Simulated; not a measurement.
# O8Zn2Ag4Ge2, PBE: a self-consistent calculation at fixed positions

Program: an electronic-structure code (development build), plane waves with its own PAW datasets. The cell matches entry 1509810 of the Crystallography Open Database, at 0.991 times its volume per atom.

## Input

Lengths are in Å, energies in eV and positions fractional. Keys for the starting density, mixing and convergence are left out.

```yaml
crystal:
  lattice:
    - [7.102671, 0.0, 0.0]
    - [0.0, 5.591108, 0.0]
    - [0.023535, 0.0, 5.482107]
  atoms:
    - { symbol: O, position: [0.265, 0.773, 0.337] }
    - { symbol: O, position: [0.765, 0.227, 0.837] }
    - { symbol: Zn, position: [0.014, 0.189, 0.004] }
    - { symbol: Zn, position: [0.514, 0.811, 0.504] }
    - { symbol: O, position: [0.737, 0.647, 0.427] }
    - { symbol: O, position: [0.237, 0.353, 0.927] }
    - { symbol: O, position: [0.537, 0.109, 0.391] }
    - { symbol: O, position: [0.037, 0.891, 0.891] }
    - { symbol: Ag, position: [0.75, 0.698, 0.0] }
    - { symbol: Ag, position: [0.25, 0.302, 0.5] }
    - { symbol: Ge, position: [0.261, 0.684, 0.001] }
    - { symbol: Ge, position: [0.761, 0.316, 0.501] }
    - { symbol: O, position: [0.927, 0.167, 0.334] }
    - { symbol: O, position: [0.427, 0.833, 0.834] }
    - { symbol: Ag, position: [0.501, 0.199, 0.012] }
    - { symbol: Ag, position: [0.001, 0.801, 0.512] }
kpoints:
  mp_grid: { grid: [3, 3, 4], shift: [0.5, 0.0, 0.0] }
magnetization:
  spin_polarized: false
scf:
  occupations: { method: fermi_dirac }
  lower_state_search: "off"
hamiltonian:
  pseudopotentials: { kind: paw }
  xc: pbe
basis:
  ecutwfc: 420
```

## Result

- Free energy: -50121.8191 eV per cell, -3132.6137 eV per atom (its zero depends on the PAW datasets)
- Energy extrapolated to zero smearing: -50121.7940 eV per cell
- Valence electrons: 176
- k-points at the start of the run: 14
- Spin: not polarised

Electrons near each atom are the smooth valence density's integral over a sphere (radii in Å: O 0.95, Zn 1.40, Ag 1.40, Ge 1.40). The spheres may overlap, only waves up to 11 Å⁻¹ are summed, and the values aren't ionic charges.

| Atom | Electrons |
|---|---|
| O 1 | 5.63 |
| O 2 | 5.63 |
| Zn 3 | 12.35 |
| Zn 4 | 12.35 |
| O 5 | 5.68 |
| O 6 | 5.68 |
| O 7 | 5.68 |
| O 8 | 5.68 |
| Ag 9 | 17.84 |
| Ag 10 | 17.84 |
| Ge 11 | 13.94 |
| Ge 12 | 13.94 |
| O 13 | 5.76 |
| O 14 | 5.76 |
| Ag 15 | 18.21 |
| Ag 16 | 18.21 |

Long-wave Fourier components of the smooth valence density, as its integral over the cell times exp(-iG·r), in electrons:

| h k l | d, Å | Re | Im |
|---|---|---|---|
| 0 1 0 | 5.591 | 7.10 | 0.00 |
| 1 1 0 | 4.393 | -2.53 | 6.42 |
| 1 -1 0 | 4.393 | 2.53 | -6.42 |
| 1 0 1 | 4.349 | -7.21 | 0.23 |
| 1 0 -1 | 4.331 | -9.33 | -2.57 |
| 0 1 1 | 3.914 | -1.98 | -0.89 |
| 0 1 -1 | 3.914 | 1.98 | -0.89 |
| 2 0 0 | 3.551 | -7.02 | 2.94 |
| 1 1 1 | 3.433 | 0.98 | 3.46 |
| 1 -1 1 | 3.433 | 0.98 | 3.46 |
| 1 1 -1 | 3.424 | 2.46 | 0.95 |
| 1 -1 -1 | 3.424 | 2.46 | 0.95 |
| 2 1 0 | 2.998 | 42.8 | -0.67 |
| 2 -1 0 | 2.998 | 42.8 | -0.67 |

This state isn't known to be the ground state.
